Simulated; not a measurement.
# Re2Cl6Rb2, r2SCAN: a self-consistent calculation at fixed positions

Program: an electronic-structure code (development build), plane waves with its own PAW datasets. The cell is a known structure type with other elements put in, at an estimated volume. It was generated, and needn't be a real material.

## Input

Lengths are in Å, energies in eV and positions fractional. Keys for the starting density, mixing and convergence are left out.

```yaml
crystal:
  lattice:
    - [0.0, 7.1755341, 0.0]
    - [7.1755341, 0.0, 0.0]
    - [3.58776655, 3.58776655, -5.21768047]
  atoms:
    - { symbol: Re, position: [0.5, 0.5, 0.0] }
    - { symbol: Cl, position: [0.225, 0.225, 0.55] }
    - { symbol: Cl, position: [0.775, 0.775, 0.45] }
    - { symbol: Rb, position: [0.75, 0.25, 0.5] }
    - { symbol: Rb, position: [0.25, 0.75, 0.5] }
    - { symbol: Cl, position: [0.273, 0.273, 0.0] }
    - { symbol: Cl, position: [0.273, 0.727, 0.0] }
    - { symbol: Cl, position: [0.727, 0.727, 0.0] }
    - { symbol: Cl, position: [0.727, 0.273, 0.0] }
    - { symbol: Re, position: [0.0, 0.0, 0.0] }
kpoints:
  mp_grid: { grid: [3, 3, 4], shift: [0.0, 0.0, 0.0] }
magnetization:
  spin_polarized: false
scf:
  occupations: { method: cold, width: 0.0177 }
  lower_state_search: "off"
hamiltonian:
  pseudopotentials: { kind: paw }
  xc: r2scan
basis:
  ecutwfc: 500
```

## Result

- Free energy: -34823.6944 eV per cell, -3482.3694 eV per atom (its zero depends on the PAW datasets)
- Energy extrapolated to zero smearing: -34823.6944 eV per cell
- Valence electrons: 90
- k-points at the start of the run: 14
- Spin: not polarised

Electrons near each atom are the smooth valence density's integral over a sphere (radii in Å: Re 1.40, Cl 1.28, Rb 1.40). The spheres may overlap, only waves up to 11 Å⁻¹ are summed, and the values aren't ionic charges.

| Atom | Electrons |
|---|---|
| Re 1 | 13.70 |
| Cl 2 | 6.30 |
| Cl 3 | 6.30 |
| Rb 4 | 7.43 |
| Rb 5 | 7.43 |
| Cl 6 | 6.33 |
| Cl 7 | 6.33 |
| Cl 8 | 6.33 |
| Cl 9 | 6.33 |
| Re 10 | 13.34 |

Long-wave Fourier components of the smooth valence density, as its integral over the cell times exp(-iG·r), in electrons:

| h k l | d, Å | Re | Im |
|---|---|---|---|
| 0 1 0 | 5.913 | -1.55 | 0.00 |
| 1 0 0 | 5.913 | -1.55 | 0.00 |
| 0 1 1 | 5.913 | -1.55 | 0.00 |
| 1 0 1 | 5.913 | -1.55 | 0.00 |
| 0 0 1 | 5.218 | 22.5 | 0.00 |
| 1 -1 0 | 5.074 | 22.2 | 0.00 |
| 1 1 1 | 5.074 | 22.2 | 0.00 |
| 1 1 0 | 3.638 | 21.6 | 0.00 |
| 1 -1 1 | 3.638 | 21.6 | 0.00 |
| 1 -1 -1 | 3.638 | 21.6 | 0.00 |
| 1 1 2 | 3.638 | 21.6 | 0.00 |
| 0 2 1 | 3.588 | 21.4 | 0.00 |
| 2 0 1 | 3.588 | 21.4 | 0.00 |
| 0 1 -1 | 3.130 | -5.62 | 0.00 |

This state isn't known to be the ground state.
